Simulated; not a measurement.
# Cs2Te6Ge, PBE0: a self-consistent calculation at fixed positions

Program: an electronic-structure code (development build), plane waves with its own PAW datasets. The cell is a known structure type with other elements put in, then strained and with its atoms displaced. It was generated, and needn't be a real material.

## Input

Lengths are in Å, energies in eV and positions fractional. Keys for the starting density, mixing and convergence are left out.

```yaml
crystal:
  lattice:
    - [7.097704, -0.085684, -0.038817]
    - [-3.623057, 6.255447, -0.015294]
    - [-0.031947, -0.03298, 5.786259]
  atoms:
    - { symbol: Cs, position: [0.364907, 0.681746, 0.682665] }
    - { symbol: Cs, position: [0.652151, 0.297273, 0.314321] }
    - { symbol: Te, position: [0.109422, 0.814867, 0.2251] }
    - { symbol: Te, position: [0.122861, 0.264719, 0.232625] }
    - { symbol: Te, position: [0.717798, 0.822957, 0.20359] }
    - { symbol: Te, position: [0.869434, 0.1428, 0.753941] }
    - { symbol: Te, position: [0.279543, 0.143935, 0.793496] }
    - { symbol: Te, position: [0.847545, 0.691367, 0.797306] }
    - { symbol: Ge, position: [0.98756, 0.005093, 0.993552] }
kpoints:
  mp_grid: { grid: [2, 2, 2], shift: [0, 0, 0] }
magnetization:
  spin_polarized: false
scf:
  occupations: { method: gaussian, width: 0.0171 }
hamiltonian:
  pseudopotentials: { kind: paw }
  xc: pbe0
basis:
  ecutwfc: 420
```

## Result

The hybrid ran on the mesh above. Its free energy and density were then corrected to a 3×3×3 mesh, by adding the change that a PBE run showed between the two meshes.

- Free energy: -57532.1350 eV per cell, -6392.4594 eV per atom (its zero depends on the PAW datasets)
- Valence electrons: 128
- k-points at the start of the run: 8
- Spin: not polarised

Electrons near each atom are the smooth valence density's integral over a sphere (radii in Å: Cs 1.40, Te 1.40, Ge 1.40). The spheres may overlap, only waves up to 11 Å⁻¹ are summed, and the values aren't ionic charges.

| Atom | Electrons |
|---|---|
| Cs 1 | 6.75 |
| Cs 2 | 6.75 |
| Te 3 | 14.29 |
| Te 4 | 14.51 |
| Te 5 | 14.58 |
| Te 6 | 14.54 |
| Te 7 | 14.48 |
| Te 8 | 14.36 |
| Ge 9 | 15.80 |

Long-wave Fourier components of the smooth valence density, as its integral over the cell times exp(-iG·r), in electrons:

| h k l | d, Å | Re | Im |
|---|---|---|---|
| 1 -1 0 | 6.226 | 36.2 | -0.04 |
| 0 1 0 | 6.211 | 30.4 | 1.74 |
| 1 0 0 | 6.098 | 36.8 | 4.31 |
| 0 0 1 | 5.786 | 22.7 | 0.22 |
| 0 1 -1 | 4.258 | 7.44 | 1.84 |
| 1 -1 -1 | 4.247 | 16.9 | -3.12 |
| 1 -1 1 | 4.230 | 23.7 | -2.43 |
| 1 0 -1 | 4.230 | 21.2 | 4.65 |
| 0 1 1 | 4.209 | 24.3 | 5.38 |
| 1 0 1 | 4.166 | 12.6 | -0.66 |
| 1 -2 0 | 3.614 | -0.68 | 3.57 |
| 2 -1 0 | 3.548 | 4.39 | 3.16 |
| 1 1 0 | 3.539 | -0.08 | -1.94 |
| 2 -2 0 | 3.113 | -15.3 | 5.47 |

This state isn't known to be the ground state.
